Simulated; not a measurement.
# Ba2Ti2O6, PBE +U: a self-consistent calculation at fixed positions

Program: an electronic-structure code (development build), plane waves with its own PAW datasets. The cell matches entry 9014230 of the Crystallography Open Database, at 1.028 times its volume per atom.

## Input

Lengths are in Å, energies in eV and positions fractional. Keys for the starting density, mixing and convergence are left out.

```yaml
crystal:
  lattice:
    - [8.08259534, 0.0, 0.0]
    - [0.01128527, 4.04127748, 0.0]
    - [0.01128527, 0.01125499, 4.04126739]
  atoms:
    - { symbol: Ba, position: [0.0, 0.0, 0.0] }
    - { symbol: Ba, position: [0.5, 0.0, 0.0] }
    - { symbol: Ti, position: [0.244, 0.488, 0.488] }
    - { symbol: Ti, position: [0.744, 0.488, 0.488] }
    - { symbol: O, position: [0.2558, 0.5116, 0.0195] }
    - { symbol: O, position: [0.7558, 0.5116, 0.0195] }
    - { symbol: O, position: [0.00975, 0.5116, 0.5116] }
    - { symbol: O, position: [0.50975, 0.5116, 0.5116] }
    - { symbol: O, position: [0.2558, 0.0195, 0.5116] }
    - { symbol: O, position: [0.7558, 0.0195, 0.5116] }
kpoints:
  mp_grid: { grid: [3, 5, 5], shift: [0.0, 0.5, 0.5] }
magnetization:
  spin_polarized: false
scf:
  occupations: { method: fermi_dirac }
hamiltonian:
  pseudopotentials: { kind: paw }
  xc: pbe
  hubbard:
    projectors: all-electron-ortho-atomic
    sites: [{ species: Ti, l: d, u_eff: 4.5 }]
basis:
  ecutwfc: 420
```

## Result

- Free energy: -20311.4137 eV per cell, -2031.1414 eV per atom (its zero depends on the PAW datasets)
- Energy extrapolated to zero smearing: -20311.4137 eV per cell
- Valence electrons: 80
- k-points at the start of the run: 24
- Spin: not polarised

Electrons near each atom are the smooth valence density's integral over a sphere (radii in Å: Ba 1.40, Ti 1.40, O 0.95). The spheres may overlap, only waves up to 11 Å⁻¹ are summed, and the values aren't ionic charges.

| Atom | Electrons |
|---|---|
| Ba 1 | 7.43 |
| Ba 2 | 7.43 |
| Ti 3 | 11.65 |
| Ti 4 | 11.65 |
| O 5 | 5.72 |
| O 6 | 5.72 |
| O 7 | 5.72 |
| O 8 | 5.72 |
| O 9 | 5.72 |
| O 10 | 5.72 |

Eigenvalues of the Hubbard occupation matrices (for one spin):

- Ti 3 3d: 0.17 0.18 0.18 0.28 0.28
- Ti 4 3d: 0.17 0.18 0.18 0.28 0.28

Long-wave Fourier components of the smooth valence density, as its integral over the cell times exp(-iG·r), in electrons:

| h k l | d, Å | Re | Im |
|---|---|---|---|
| 2 0 0 | 4.041 | -16.9 | -1.09 |
| 0 0 1 | 4.041 | -16.9 | -1.09 |
| 0 1 0 | 4.041 | -16.9 | -1.09 |
| 2 0 1 | 2.862 | 11.2 | 4.30 |
| 2 1 0 | 2.862 | 11.2 | 4.30 |
| 0 1 1 | 2.862 | 11.2 | 4.30 |
| 2 -1 0 | 2.854 | 11.1 | 0.00 |
| 2 0 -1 | 2.854 | 11.1 | 0.00 |
| 0 1 -1 | 2.854 | 11.1 | 0.00 |
| 2 1 1 | 2.340 | 14.0 | -8.57 |
| 2 -1 -1 | 2.331 | 14.4 | 2.87 |
| 2 1 -1 | 2.331 | 14.4 | -2.87 |
| 2 -1 1 | 2.331 | 14.4 | -2.87 |
| 4 0 0 | 2.021 | 29.7 | -1.90 |

This state isn't known to be the ground state.
